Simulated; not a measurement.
# CoFe, LDA with spin-orbit coupling: a self-consistent calculation at fixed positions

Program: an electronic-structure code (development build), plane waves with its own PAW datasets. The cell is a known structure type with other elements put in, at an estimated volume, with no exact symmetry. It was generated, and needn't be a real material.

## Input

Lengths are in Å, energies in eV and positions fractional. Keys for the starting density, mixing and convergence are left out.

```yaml
crystal:
  lattice:
    - [2.80065288, 0.05717446, -0.1525846]
    - [-0.03738147, 2.80000736, 0.05779553]
    - [0.0432233, -0.03250248, 2.90267666]
  atoms:
    - { symbol: Co, position: [0.971567613, 0.010539474, 0.979175335], spin: 2.42, spin_axis: [0.0, 0.0, 1.0] }
    - { symbol: Fe, position: [0.475915318, 0.492403152, 0.51241568], spin: 3.23, spin_axis: [1.0, 0.0, 0.0] }
kpoints:
  mp_grid: { grid: [6, 6, 6], shift: [0.0, 0.5, 0.5] }
magnetization:
  noncollinear: true
  spin_orbit: true
scf:
  occupations: { method: fermi_dirac, width: 0.039 }
hamiltonian:
  pseudopotentials: { kind: paw_fr }
  xc: lda
basis:
  ecutwfc: 420
```

## Result

The moments were held by a constraint that the input above leaves out: spin_locking {"lock_directions": true}.

- Free energy: -9482.4147 eV per cell, -4741.2074 eV per atom (its zero depends on the PAW datasets)
- Energy extrapolated to zero smearing: -9482.4035 eV per cell
- Valence electrons: 33
- k-points at the start of the run: 216
- Spin: spinor wavefunctions
- Total spin moment of the cell: about (2.3, 0.0, 1.1) μB

Electrons near each atom are the smooth valence density's integral over a sphere (radii in Å: Co 1.39, Fe 1.40). The spheres may overlap, only waves up to 11 Å⁻¹ are summed, and the values aren't ionic charges. The spin moments are the program's own, under a smooth weight round each atom that overlaps its neighbours', so an atom can show some of a neighbour's spin and they needn't add up to the total.

| Atom | Electrons | Spin moment (x, y, z), μB |
|---|---|---|
| Co 1 | 16.92 | 0.06, 0.00, 1.05 |
| Fe 2 | 15.92 | 2.23, 0.00, 0.01 |

Long-wave Fourier components of the smooth valence density, as its integral over the cell times exp(-iG·r), in electrons:

| h k l | d, Å | Re | Im |
|---|---|---|---|
| 0 0 1 | 2.901 | 1.10 | 2.51 |
| 1 0 0 | 2.803 | 1.11 | 0.51 |
| 0 1 0 | 2.801 | 1.17 | -1.34 |
| 1 0 -1 | 2.057 | 18.1 | 2.41 |
| 0 1 1 | 2.024 | 18.0 | 0.37 |
| 0 1 -1 | 2.005 | 17.6 | -0.82 |
| 1 1 0 | 1.988 | 17.5 | 2.70 |
| 1 0 1 | 1.977 | 17.2 | 3.47 |
| 1 -1 0 | 1.975 | 17.3 | 3.13 |
| 1 -1 -1 | 1.660 | 1.20 | -0.32 |
| 1 1 -1 | 1.656 | 1.40 | -2.00 |
| 1 1 1 | 1.623 | 0.96 | 1.07 |
| 1 -1 1 | 1.607 | 0.60 | 2.64 |
| 0 0 2 | 1.450 | 12.1 | 0.88 |
